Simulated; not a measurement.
# Y2Ge2Te2, PBE: a self-consistent calculation at fixed positions

Program: an electronic-structure code (development build), plane waves with its own PAW datasets. The cell is a known structure type with other elements put in, at an estimated volume. It was generated, and needn't be a real material.

## Input

Lengths are in Å, energies in eV and positions fractional. Keys for the starting density, mixing and convergence are left out.

```yaml
crystal:
  lattice:
    - [0.0, 4.131157, 0.0]
    - [4.131157, 0.0, 0.0]
    - [2.065578, 2.065578, -8.855052]
  atoms:
    - { symbol: "Y", position: [0.123, 0.123, 0.754] }
    - { symbol: "Y", position: [0.877, 0.877, 0.246] }
    - { symbol: Ge, position: [0.5, 0.0, 0.0] }
    - { symbol: Ge, position: [0.0, 0.5, 0.0] }
    - { symbol: Te, position: [0.3123, 0.3123, 0.3754] }
    - { symbol: Te, position: [0.6877, 0.6877, 0.6246] }
kpoints:
  mp_grid: { grid: [5, 5, 2], shift: [0.5, 0.5, 0.5] }
magnetization:
  spin_polarized: false
scf:
  occupations: { method: cold, width: 0.0129 }
  lower_state_search: "off"
hamiltonian:
  pseudopotentials: { kind: paw }
  xc: pbe
basis:
  ecutwfc: 420
```

## Result

- Free energy: -30252.5525 eV per cell, -5042.0921 eV per atom (its zero depends on the PAW datasets)
- Energy extrapolated to zero smearing: -30252.5523 eV per cell
- Valence electrons: 82
- k-points at the start of the run: 15
- Spin: not polarised

Electrons near each atom are the smooth valence density's integral over a sphere (radii in Å: Y 1.40, Ge 1.40, Te 1.40). The spheres may overlap, only waves up to 11 Å⁻¹ are summed, and the values aren't ionic charges.

| Atom | Electrons |
|---|---|
| Y 1 | 8.89 |
| Y 2 | 8.89 |
| Ge 3 | 12.82 |
| Ge 4 | 12.82 |
| Te 5 | 14.13 |
| Te 6 | 14.13 |

Long-wave Fourier components of the smooth valence density, as its integral over the cell times exp(-iG·r), in electrons:

| h k l | d, Å | Re | Im |
|---|---|---|---|
| 0 0 1 | 8.855 | 5.93 | 0.00 |
| 0 0 2 | 4.428 | 8.22 | 0.00 |
| 0 1 0 | 4.023 | 1.03 | 0.00 |
| 0 1 1 | 4.023 | 1.03 | 0.00 |
| 1 0 0 | 4.023 | 1.03 | 0.00 |
| 1 0 1 | 4.023 | 1.03 | 0.00 |
| 0 1 2 | 3.385 | 11.1 | 0.00 |
| 0 1 -1 | 3.385 | 11.1 | 0.00 |
| 1 0 2 | 3.385 | 11.1 | 0.00 |
| 1 0 -1 | 3.385 | 11.1 | 0.00 |
| 0 0 3 | 2.952 | 31.1 | 0.00 |
| 1 1 1 | 2.921 | 9.30 | 0.00 |
| 1 -1 0 | 2.921 | 9.33 | 0.00 |
| 1 1 0 | 2.774 | -30.6 | 0.00 |

This state isn't known to be the ground state.
